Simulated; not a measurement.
# Ti2O2, r2SCAN: a self-consistent calculation at fixed positions

Program: an electronic-structure code (development build), plane waves with its own PAW datasets. The cell is a known structure type with other elements put in, at an estimated volume. It was generated, and needn't be a real material.

## Input

Lengths are in Å, energies in eV and positions fractional. Keys for the starting density, mixing and convergence are left out.

```yaml
crystal:
  lattice:
    - [4.58501173, 2.29250587, 2.29250587]
    - [2.29250587, 4.58501173, 2.29250587]
    - [2.29250587, 2.29250587, 4.58501173]
  atoms:
    - { symbol: Ti, position: [0.0, 0.0, 0.0], spin: 2.0 }
    - { symbol: Ti, position: [0.5, 0.5, 0.5], spin: -2.0 }
    - { symbol: O, position: [0.25, 0.25, 0.25] }
    - { symbol: O, position: [0.75, 0.75, 0.75] }
kpoints:
  mp_grid: { grid: [6, 6, 6], shift: [0.0, 0.0, 0.0] }
magnetization:
  spin_polarized: true
scf:
  occupations: { method: fermi_dirac }
hamiltonian:
  pseudopotentials: { kind: paw }
  xc: r2scan
basis:
  ecutwfc: 500
```

## Result

- Free energy: -6150.0251 eV per cell, -1537.5063 eV per atom (its zero depends on the PAW datasets)
- Energy extrapolated to zero smearing: -6149.9785 eV per cell
- Valence electrons: 36
- k-points at the start of the run: 32
- Spin: collinear
- Total spin moment of the cell: about 0.0 μB

Electrons near each atom are the smooth valence density's integral over a sphere (radii in Å: Ti 1.40, O 0.95). The spheres may overlap, only waves up to 11 Å⁻¹ are summed, and the values aren't ionic charges. The spin moments are the program's own, from other spheres that don't overlap.

| Atom | Electrons | Spin moment, μB |
|---|---|---|
| Ti 1 | 10.83 | 1.20 |
| Ti 2 | 10.83 | -1.20 |
| O 3 | 5.69 | 0.00 |
| O 4 | 5.69 | 0.00 |

Long-wave Fourier components of the smooth valence density, as its integral over the cell times exp(-iG·r), in electrons:

| h k l | d, Å | Re | Im |
|---|---|---|---|
| 2 2 2 | 2.647 | 5.02 | 0.00 |
| 1 0 1 | 2.647 | 5.02 | 0.00 |
| 1 1 0 | 2.647 | 5.02 | 0.00 |
| 0 1 1 | 2.647 | 5.02 | 0.00 |
| 2 1 1 | 2.292 | 18.6 | 0.00 |
| 1 1 2 | 2.292 | 18.6 | 0.00 |
| 1 2 1 | 2.292 | 18.6 | 0.00 |
| 3 2 3 | 1.621 | 11.3 | 0.00 |
| 2 3 3 | 1.621 | 11.3 | 0.00 |
| 3 3 2 | 1.621 | 11.3 | 0.00 |
| 0 1 -1 | 1.621 | 11.3 | 0.00 |
| 1 0 -1 | 1.621 | 11.3 | 0.00 |
| 1 -1 0 | 1.621 | 11.3 | 0.00 |
| 4 3 3 | 1.382 | 2.09 | 0.00 |

This state isn't known to be the ground state.
